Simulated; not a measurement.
# Yb2N4H4, PBE: a self-consistent calculation at fixed positions

Program: an electronic-structure code (development build), plane waves with its own PAW datasets. The cell is a known structure type with other elements put in, at an estimated volume. It was generated, and needn't be a real material.

## Input

Lengths are in Å, energies in eV and positions fractional. Keys for the starting density, mixing and convergence are left out.

```yaml
crystal:
  lattice:
    - [0.0, 6.18547433, 0.0]
    - [3.57118854, 0.0, 0.0]
    - [0.0, 0.0, 4.92274551]
  atoms:
    - { symbol: Yb, position: [0.0, 0.0, 0.0], spin: 7.0 }
    - { symbol: Yb, position: [0.5, 0.5, 0.0], spin: 7.0 }
    - { symbol: "N", position: [0.33335, 0.99995, 0.226] }
    - { symbol: "N", position: [0.83335, 0.49995, 0.226] }
    - { symbol: "N", position: [0.16665, 0.50005, 0.774] }
    - { symbol: "N", position: [0.66665, 5.0e-05, 0.774] }
    - { symbol: H, position: [0.33335, 0.99995, 0.446] }
    - { symbol: H, position: [0.83335, 0.49995, 0.446] }
    - { symbol: H, position: [0.16665, 0.50005, 0.554] }
    - { symbol: H, position: [0.66665, 5.0e-05, 0.554] }
kpoints:
  mp_grid: { grid: [3, 5, 4], shift: [0.5, 0.0, 0.5] }
magnetization:
  spin_polarized: true
scf:
  occupations: { method: fermi_dirac, width: 0.1047 }
  lower_state_search: "off"
hamiltonian:
  pseudopotentials: { kind: paw }
  xc: pbe
basis:
  ecutwfc: 420
```

## Result

- Free energy: -29192.3591 eV per cell, -2919.2359 eV per atom (its zero depends on the PAW datasets)
- Valence electrons: 72
- Spin: collinear
- Total spin moment of the cell: about -2.0 μB

Electrons near each atom are the smooth valence density's integral over a sphere (radii in Å: Yb 1.40, N 1.02, H 0.66). The spheres may overlap, only waves up to 11 Å⁻¹ are summed, and the values aren't ionic charges. The spin moments are the program's own, from other spheres that don't overlap.

| Atom | Electrons | Spin moment, μB |
|---|---|---|
| Yb 1 | 22.14 | -0.54 |
| Yb 2 | 22.14 | -0.54 |
| N 3 | 4.92 | -0.07 |
| N 4 | 4.92 | -0.07 |
| N 5 | 4.92 | -0.07 |
| N 6 | 4.92 | -0.07 |
| H 7 | 0.85 | 0.00 |
| H 8 | 0.85 | 0.00 |
| H 9 | 0.85 | 0.00 |
| H 10 | 0.85 | 0.00 |

Long-wave Fourier components of the smooth valence density, as its integral over the cell times exp(-iG·r), in electrons:

| h k l | d, Å | Re | Im |
|---|---|---|---|
| 0 0 1 | 4.923 | 40.3 | 0.00 |
| 1 1 0 | 3.093 | 24.9 | 0.00 |
| 1 -1 0 | 3.093 | 24.9 | 0.00 |
| 2 0 0 | 3.093 | 24.9 | 0.00 |
| 1 1 1 | 2.619 | 18.9 | 0.00 |
| 1 1 -1 | 2.619 | 41.0 | 0.00 |
| 1 -1 1 | 2.619 | 18.9 | 0.00 |
| 1 -1 -1 | 2.619 | 41.0 | 0.00 |
| 2 0 1 | 2.619 | 41.0 | 0.00 |
| 2 0 -1 | 2.619 | 18.9 | 0.00 |
| 0 0 2 | 2.461 | 19.3 | 0.00 |
| 1 1 2 | 1.926 | 24.5 | 0.00 |
| 1 1 -2 | 1.926 | 27.1 | 0.00 |
| 1 -1 2 | 1.926 | 24.5 | 0.00 |

This state isn't known to be the ground state.
